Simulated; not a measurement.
# CoS4Ni2Ge, PBE +U: a self-consistent calculation at fixed positions

Program: an electronic-structure code (development build), plane waves with its own PAW datasets. The cell is a known structure type with other elements put in, at an estimated volume. It was generated, and needn't be a real material.

## Input

Lengths are in Å, energies in eV and positions fractional. Keys for the starting density, mixing and convergence are left out.

```yaml
crystal:
  lattice:
    - [0.0, 5.302181, 0.0]
    - [5.302181, 0.0, 0.0]
    - [2.65109, 2.65109, -5.241857]
  atoms:
    - { symbol: Co, position: [0.0, 0.0, 0.0], spin: 3, spin_axis: [0.41136, 0.41136, -0.81336] }
    - { symbol: S, position: [0.387, 0.387, 0.736] }
    - { symbol: S, position: [0.613, 0.123, 0.264] }
    - { symbol: S, position: [0.877, 0.877, 0.736] }
    - { symbol: S, position: [0.123, 0.613, 0.264] }
    - { symbol: Ni, position: [0.75, 0.25, 0.5], spin: -2, spin_axis: [0.41136, 0.41136, -0.81336] }
    - { symbol: Ni, position: [0.25, 0.75, 0.5], spin: 2, spin_axis: [0.41136, 0.41136, -0.81336] }
    - { symbol: Ge, position: [0.5, 0.5, 0.0] }
kpoints:
  mp_grid: { grid: [4, 4, 4], shift: [0.0, 0.0, 0.0] }
magnetization:
  noncollinear: true
  spin_orbit: false
scf:
  occupations: { method: fermi_dirac, width: 0.0838 }
hamiltonian:
  pseudopotentials: { kind: paw }
  xc: pbe
  hubbard:
    projectors: all-electron-ortho-atomic
    sites:
      - { species: Co, l: d, u_eff: 2.46 }
      - { species: Ni, l: d, u_eff: 1.06 }
basis:
  ecutwfc: 420
```

## Result

- Free energy: -24709.0507 eV per cell, -3088.6313 eV per atom (its zero depends on the PAW datasets)
- Energy extrapolated to zero smearing: -24709.0049 eV per cell
- Valence electrons: 91
- k-points at the start of the run: 64
- Spin: spinor wavefunctions
- Total spin moment of the cell: about (0.4, 0.4, -0.9) μB

Electrons near each atom are the smooth valence density's integral over a sphere (radii in Å: Co 1.39, S 1.32, Ni 1.38, Ge 1.40). The spheres may overlap, only waves up to 11 Å⁻¹ are summed, and the values aren't ionic charges. The spin moments are the program's own, under a smooth weight round each atom that overlaps its neighbours', so an atom can show some of a neighbour's spin and they needn't add up to the total.

| Atom | Electrons | Spin moment (x, y, z), μB |
|---|---|---|
| Co 1 | 16.42 | 0.90, 0.90, -1.79 |
| S 2 | 5.47 | -0.01, -0.01, 0.01 |
| S 3 | 5.47 | -0.01, -0.01, 0.01 |
| S 4 | 5.47 | -0.01, -0.01, 0.01 |
| S 5 | 5.47 | -0.01, -0.01, 0.01 |
| Ni 6 | 17.94 | -0.24, -0.24, 0.48 |
| Ni 7 | 17.94 | -0.25, -0.25, 0.49 |
| Ge 8 | 13.21 | 0.01, 0.01, -0.01 |

Eigenvalues of the Hubbard occupation matrices (spin and orbital together):

- Co 1 3d: 0.20 0.20 0.26 0.97 0.98 0.98 0.98 0.98 0.98 0.99
- Ni 6 3d: 0.72 0.72 0.80 0.93 0.94 0.94 0.94 0.94 0.95 0.96
- Ni 7 3d: 0.72 0.72 0.80 0.93 0.94 0.94 0.94 0.94 0.95 0.96

Long-wave Fourier components of the smooth valence density, as its integral over the cell times exp(-iG·r), in electrons:

| h k l | d, Å | Re | Im |
|---|---|---|---|
| 0 0 1 | 5.242 | -6.98 | 0.00 |
| 0 1 0 | 4.731 | 2.76 | 0.00 |
| 1 0 0 | 4.731 | 2.76 | 0.00 |
| 0 1 1 | 4.731 | 2.76 | 0.00 |
| 1 0 1 | 4.731 | 2.76 | 0.00 |
| 1 -1 0 | 3.749 | -5.42 | 0.00 |
| 1 1 1 | 3.749 | -5.42 | 0.00 |
| 1 1 0 | 3.050 | 49.6 | 10.7 |
| 1 -1 1 | 3.050 | 49.6 | 10.7 |
| 1 -1 -1 | 3.050 | 49.6 | -10.7 |
| 1 1 2 | 3.050 | 49.6 | -10.7 |
| 0 1 -1 | 2.918 | 3.19 | 0.00 |
| 1 0 -1 | 2.918 | 3.19 | 0.00 |
| 0 1 2 | 2.918 | 3.19 | 0.00 |

This state isn't known to be the ground state.
